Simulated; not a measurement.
# O4Ga2Pb, r2SCAN: a self-consistent calculation at fixed positions

Program: an electronic-structure code (development build), plane waves with its own PAW datasets. The cell is a known structure type with other elements put in, then strained and with its atoms displaced. It was generated, and needn't be a real material.

## Input

Lengths are in Å, energies in eV and positions fractional. Keys for the starting density, mixing and convergence are left out.

```yaml
crystal:
  lattice:
    - [0.029402, 3.828228, 0.073266]
    - [3.772597, 0.029402, -0.085036]
    - [2.032632, 1.815403, -5.669087]
  atoms:
    - { symbol: O, position: [0.00528, 0.495833, 0.993635] }
    - { symbol: O, position: [0.487912, 0.013588, 0.998197] }
    - { symbol: Ga, position: [0.354324, 0.355154, 0.286815] }
    - { symbol: Ga, position: [0.625966, 0.659835, 0.70357] }
    - { symbol: Pb, position: [0.012985, 0.99941, 0.99548] }
    - { symbol: O, position: [0.126835, 0.155034, 0.677421] }
    - { symbol: O, position: [0.839144, 0.849058, 0.314735] }
kpoints:
  mp_grid: { grid: [5, 5, 3], shift: [0.5, 0.5, 0.0] }
magnetization:
  spin_polarized: false
scf:
  occupations: { method: fermi_dirac }
  lower_state_search: "off"
hamiltonian:
  pseudopotentials: { kind: paw }
  xc: r2scan
basis:
  ecutwfc: 500
```

## Result

- Free energy: -21763.0749 eV per cell, -3109.0107 eV per atom (its zero depends on the PAW datasets)
- Energy extrapolated to zero smearing: -21763.0358 eV per cell
- Valence electrons: 64
- k-points at the start of the run: 38
- Spin: not polarised

Electrons near each atom are the smooth valence density's integral over a sphere (radii in Å: O 0.95, Ga 1.40, Pb 1.40). The spheres may overlap, only waves up to 11 Å⁻¹ are summed, and the values aren't ionic charges.

| Atom | Electrons |
|---|---|
| O 1 | 5.96 |
| O 2 | 5.94 |
| Ga 3 | 11.59 |
| Ga 4 | 11.59 |
| Pb 5 | 14.31 |
| O 6 | 5.80 |
| O 7 | 5.80 |

Long-wave Fourier components of the smooth valence density, as the integral over the cell of the density times exp(-iG·r), in electrons:

| h k l | d, Å | Re | Im |
|---|---|---|---|
| 0 0 1 | 5.655 | 11.9 | 0.31 |
| 1 0 0 | 3.668 | 2.02 | -1.40 |
| 0 1 1 | 3.627 | 1.20 | -0.14 |
| 1 0 1 | 3.581 | 2.29 | -1.26 |
| 0 1 0 | 3.527 | 3.00 | -0.05 |
| 0 0 2 | 2.828 | -5.05 | -0.35 |
| 1 0 -1 | 2.740 | 13.8 | -1.52 |
| 0 1 2 | 2.729 | 13.8 | -0.41 |
| 1 1 1 | 2.708 | 23.5 | 1.29 |
| 1 -1 0 | 2.663 | 23.1 | 1.84 |
| 1 0 2 | 2.634 | 14.1 | 0.28 |
| 0 1 -1 | 2.606 | 13.9 | -1.40 |
| 1 -1 -1 | 2.467 | -7.14 | -1.34 |
| 1 1 2 | 2.447 | -10.4 | -1.37 |

This state isn't known to be the ground state.
